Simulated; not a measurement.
# F, PBE: a self-consistent calculation at fixed positions

Program: an electronic-structure code (development build), plane waves with its own PAW datasets. The system is an isolated atom, molecule or cluster in a periodic box.

## Input

Lengths are in Å, energies in eV and positions fractional. Keys for the starting density, mixing and convergence are left out.

```yaml
crystal:
  lattice:
    - [10.148108, 0.0, 0.0]
    - [0.0, 10.843531, 0.0]
    - [0.0, 0.0, 10.448866]
  atoms:
    - { symbol: F, position: [0.11656, 0.144109, 0.27233] }
kpoints:
  mp_grid: { grid: [1, 1, 1], shift: [0.0, 0.0, 0.0] }
magnetization:
  spin_polarized: false
scf:
  occupations: { method: fermi_dirac }
  lower_state_search: "off"
hamiltonian:
  pseudopotentials: { kind: paw }
  xc: pbe
basis:
  ecutwfc: 420
```

## Result

- Free energy: -804.0300 eV per cell, -804.0300 eV per atom (its zero depends on the PAW datasets)
- Energy extrapolated to zero smearing: -803.8949 eV per cell
- Valence electrons: 7
- k-points at the start of the run: 1
- Spin: not polarised

Electrons near each atom are the smooth valence density's integral over a sphere (radii in Å: F 0.96). The spheres may overlap, only waves up to 11 Å⁻¹ are summed, and the values aren't ionic charges.

| Atom | Electrons |
|---|---|
| F 1 | 6.24 |

Long-wave Fourier components of the smooth valence density, as its integral over the cell times exp(-iG·r), in electrons:

| h k l | d, Å | Re | Im |
|---|---|---|---|
| 0 1 0 | 10.844 | 4.22 | -5.38 |
| 0 0 1 | 10.449 | -0.95 | -6.75 |
| 1 0 0 | 10.148 | 5.07 | -4.56 |
| 0 1 1 | 7.524 | -5.77 | -3.34 |
| 0 1 -1 | 7.524 | 4.62 | 4.81 |
| 1 1 0 | 7.410 | -0.45 | -6.64 |
| 1 -1 0 | 7.410 | 6.56 | 1.15 |
| 1 0 1 | 7.280 | -5.09 | -4.27 |
| 1 0 -1 | 7.280 | 3.71 | 5.51 |
| 1 1 1 | 6.044 | -6.36 | 1.34 |
| 1 1 -1 | 6.044 | 6.47 | 0.47 |
| 1 -1 1 | 6.044 | 0.21 | -6.49 |
| 1 -1 -1 | 6.044 | -2.00 | 6.18 |
| 0 2 0 | 5.422 | -1.52 | -6.19 |

This state isn't known to be the ground state.
